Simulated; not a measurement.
# Y7P7, a composed functional: a self-consistent calculation at fixed positions

Program: an electronic-structure code (development build), plane waves with its own PAW datasets. The cell is a slab in vacuum. It was generated, and needn't be a real material.

## Input

Lengths are in Å, energies in eV and positions fractional. Keys for the starting density, mixing and convergence are left out.

```yaml
crystal:
  lattice:
    - [3.995879, 0.0, 0.0]
    - [2.058214, -3.454975, 0.0]
    - [0.0, 0.0, 33.088933]
  atoms:
    - { symbol: "Y", position: [0.394127, 0.356599, 0.024128] }
    - { symbol: "Y", position: [0.023885, 0.144465, 0.122208] }
    - { symbol: "Y", position: [0.635777, 0.809027, 0.223141] }
    - { symbol: "Y", position: [0.273281, 0.501591, 0.319296] }
    - { symbol: "Y", position: [0.92349, 0.085516, 0.418786] }
    - { symbol: "Y", position: [0.602917, 0.800016, 0.515029] }
    - { symbol: "Y", position: [0.167916, 0.527773, 0.615014] }
    - { symbol: P, position: [0.717734, 0.756132, 0.079592] }
    - { symbol: P, position: [0.339373, 0.471346, 0.170648] }
    - { symbol: P, position: [0.992849, 0.15808, 0.268927] }
    - { symbol: P, position: [0.567154, 0.869077, 0.365343] }
    - { symbol: P, position: [0.267563, 0.526445, 0.470283] }
    - { symbol: P, position: [0.830389, 0.197012, 0.566999] }
    - { symbol: P, position: [0.535, 0.867845, 0.667831] }
kpoints:
  mp_grid: { grid: [5, 5, 1], shift: [0.5, 0.0, 0.0] }
magnetization:
  spin_polarized: false
scf:
  occupations: { method: fermi_dirac }
  lower_state_search: "off"
hamiltonian:
  pseudopotentials: { kind: paw }
  xc:
    exchange: { pbe: { weight: 1.0, kappa: 1.073, mu: 0.1997 } }
    correlation: pbe
basis:
  ecutwfc: 420
```

## Result

- Free energy: -32166.8558 eV per cell, -2297.6326 eV per atom (its zero depends on the PAW datasets)
- Energy extrapolated to zero smearing: -32166.7416 eV per cell
- Valence electrons: 112
- k-points at the start of the run: 13
- Spin: not polarised

Electrons near each atom are the smooth valence density's integral over a sphere (radii in Å: Y 1.40, P 1.39). The spheres may overlap, only waves up to 11 Å⁻¹ are summed, and the values aren't ionic charges.

| Atom | Electrons |
|---|---|
| Y 1 | 8.72 |
| Y 2 | 9.00 |
| Y 3 | 8.91 |
| Y 4 | 8.92 |
| Y 5 | 8.90 |
| Y 6 | 8.95 |
| Y 7 | 8.88 |
| P 8 | 4.66 |
| P 9 | 4.59 |
| P 10 | 4.68 |
| P 11 | 4.66 |
| P 12 | 4.73 |
| P 13 | 4.61 |
| P 14 | 4.10 |

Long-wave Fourier components of the smooth valence density, as the integral over the cell of the density times exp(-iG·r), in electrons:

| h k l | d, Å | Re | Im |
|---|---|---|---|
| 0 0 1 | 33.089 | -21.7 | -36.9 |
| 0 0 2 | 16.544 | 10.8 | -20.9 |
| 0 0 3 | 11.030 | 3.12 | -0.18 |
| 0 0 4 | 8.272 | -3.98 | -7.69 |
| 0 0 5 | 6.618 | 2.62 | -8.45 |
| 0 0 6 | 5.515 | 3.33 | 1.64 |
| 0 0 7 | 4.727 | -1.46 | -3.02 |
| 0 0 8 | 4.136 | 7.63 | -3.31 |
| 0 0 9 | 3.676 | 6.34 | 1.66 |
| 1 1 0 | 3.485 | -3.86 | 6.00 |
| 1 1 1 | 3.466 | -2.38 | -3.33 |
| 1 1 -1 | 3.466 | 1.88 | 1.14 |
| 0 1 0 | 3.455 | -2.00 | 1.55 |
| 0 1 1 | 3.436 | -2.92 | -12.5 |

This state isn't known to be the ground state.
